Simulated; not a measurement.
# IZnBr2O4, PBE0: a self-consistent calculation at fixed positions

Program: an electronic-structure code (development build), plane waves with its own PAW datasets. The cell is a known structure type with other elements put in, at an estimated volume. It was generated, and needn't be a real material.

## Input

Lengths are in Å, energies in eV and positions fractional. Keys for the starting density, mixing and convergence are left out.

```yaml
crystal:
  lattice:
    - [3.789239, 0.0, 0.0]
    - [0.0, 3.789239, 0.0]
    - [0.0, 0.0, 9.336685]
  atoms:
    - { symbol: I, position: [0.0, 0.0, 0.5] }
    - { symbol: Zn, position: [0.0, 0.0, 0.0] }
    - { symbol: Br, position: [0.5, 0.5, 0.7429] }
    - { symbol: Br, position: [0.5, 0.5, 0.2571] }
    - { symbol: O, position: [0.5, 0.0, 0.862] }
    - { symbol: O, position: [0.0, 0.5, 0.862] }
    - { symbol: O, position: [0.5, 0.0, 0.138] }
    - { symbol: O, position: [0.0, 0.5, 0.138] }
kpoints:
  mp_grid: { grid: [3, 3, 1], shift: [0, 0, 0] }
magnetization:
  spin_polarized: false
scf:
  occupations: { method: fermi_dirac }
hamiltonian:
  pseudopotentials: { kind: paw }
  xc: pbe0
basis:
  ecutwfc: 420
```

## Result

The hybrid ran on the mesh above. Its free energy and density were then corrected to a 5×5×2 mesh, by adding the change that a PBE run showed between the two meshes.

- Free energy: -18657.9187 eV per cell, -2332.2398 eV per atom (its zero depends on the PAW datasets)
- Valence electrons: 67
- k-points at the start of the run: 3
- Spin: not polarised

Electrons near each atom are the smooth valence density's integral over a sphere (radii in Å: I 1.40, Zn 1.40, Br 1.40, O 0.95). The spheres may overlap, only waves up to 11 Å⁻¹ are summed, and the values aren't ionic charges.

| Atom | Electrons |
|---|---|
| I 1 | 15.04 |
| Zn 2 | 10.97 |
| Br 3 | 5.79 |
| Br 4 | 5.79 |
| O 5 | 5.43 |
| O 6 | 5.43 |
| O 7 | 5.43 |
| O 8 | 5.43 |

Long-wave Fourier components of the smooth valence density, as its integral over the cell times exp(-iG·r), in electrons:

| h k l | d, Å | Re | Im |
|---|---|---|---|
| 0 0 1 | 9.337 | 9.95 | 0.00 |
| 0 0 2 | 4.668 | 10.9 | 0.00 |
| 0 1 0 | 3.789 | 14.0 | 0.00 |
| 1 0 0 | 3.789 | 14.0 | 0.00 |
| 0 1 1 | 3.511 | -2.00 | 0.00 |
| 0 1 -1 | 3.511 | -2.00 | 0.00 |
| 1 0 1 | 3.511 | -2.00 | 0.00 |
| 1 0 -1 | 3.511 | -2.00 | 0.00 |
| 0 0 3 | 3.112 | -16.6 | 0.00 |
| 0 1 2 | 2.942 | 23.2 | 0.00 |
| 0 1 -2 | 2.942 | 23.2 | 0.00 |
| 1 0 2 | 2.942 | 23.2 | 0.00 |
| 1 0 -2 | 2.942 | 23.2 | 0.00 |
| 1 1 0 | 2.679 | 4.93 | 0.00 |

This state isn't known to be the ground state.
